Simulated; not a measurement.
# TbBi2IO4, PBE: a self-consistent calculation at fixed positions

Program: an electronic-structure code (development build), plane waves with its own PAW datasets. The cell is a slab in vacuum. It was generated, and needn't be a real material.

## Input

Lengths are in Å, energies in eV and positions fractional. Keys for the starting density, mixing and convergence are left out.

```yaml
crystal:
  lattice:
    - [3.936498, 0.0, 0.0]
    - [-0.060335, 3.939971, 0.0]
    - [0.0, 0.0, 18.012103]
  atoms:
    - { symbol: Tb, position: [0.980317, 0.99144, 0.096099] }
    - { symbol: Bi, position: [0.527952, 0.513069, 0.4779] }
    - { symbol: Bi, position: [0.48849, 0.558775, 0.264262] }
    - { symbol: I, position: [0.023908, 0.994568, 0.372171] }
    - { symbol: O, position: [0.421836, 0.062067, 0.026329] }
    - { symbol: O, position: [0.118509, 0.508972, 0.039438] }
    - { symbol: O, position: [0.479434, 0.038558, 0.176308] }
    - { symbol: O, position: [0.017564, 0.554663, 0.206487] }
kpoints:
  mp_grid: { grid: [5, 5, 1], shift: [0.0, 0.0, 0.0] }
magnetization:
  spin_polarized: true
scf:
  occupations: { method: fermi_dirac, width: 0.0116 }
hamiltonian:
  pseudopotentials: { kind: paw }
  xc: pbe
basis:
  ecutwfc: 420
```

## Result

- Free energy: -44516.2569 eV per cell, -5564.5321 eV per atom (its zero depends on the PAW datasets)
- Energy extrapolated to zero smearing: -44516.2556 eV per cell
- Valence electrons: 90
- k-points at the start of the run: 13
- Spin: collinear
- Total spin moment of the cell: about 8.8 μB

Electrons near each atom are the smooth valence density's integral over a sphere (radii in Å: Tb 1.40, Bi 1.40, I 1.40, O 0.95). The spheres may overlap, only waves up to 11 Å⁻¹ are summed, and the values aren't ionic charges. The spin moments are the program's own, from other spheres that don't overlap.

| Atom | Electrons | Spin moment, μB |
|---|---|---|
| Tb 1 | 16.67 | 6.07 |
| Bi 2 | 12.62 | 0.16 |
| Bi 3 | 12.68 | 0.00 |
| I 4 | 15.09 | 0.06 |
| O 5 | 5.37 | 0.99 |
| O 6 | 5.42 | 0.80 |
| O 7 | 5.52 | 0.15 |
| O 8 | 5.60 | 0.07 |

Long-wave Fourier components of the smooth valence density, as its integral over the cell times exp(-iG·r), in electrons:

| h k l | d, Å | Re | Im |
|---|---|---|---|
| 0 0 1 | 18.012 | 3.94 | -52.7 |
| 0 0 2 | 9.006 | 7.56 | -6.70 |
| 0 0 3 | 6.004 | -1.69 | -20.1 |
| 0 0 4 | 4.503 | 3.35 | -6.25 |
| 0 1 0 | 3.940 | 6.48 | 4.38 |
| 1 0 0 | 3.936 | 5.32 | -6.24 |
| 0 1 1 | 3.849 | 18.3 | -7.78 |
| 0 1 -1 | 3.849 | 9.08 | 2.77 |
| 1 0 1 | 3.845 | 8.21 | -10.9 |
| 1 0 -1 | 3.845 | 14.6 | 0.61 |
| 0 1 2 | 3.610 | 3.66 | -9.79 |
| 0 1 -2 | 3.610 | 5.92 | 0.72 |
| 1 0 2 | 3.607 | 1.98 | -5.21 |
| 1 0 -2 | 3.607 | 2.52 | 2.33 |

This state isn't known to be the ground state. An open f shell has many self-consistent states, and a run often ends in a higher one.
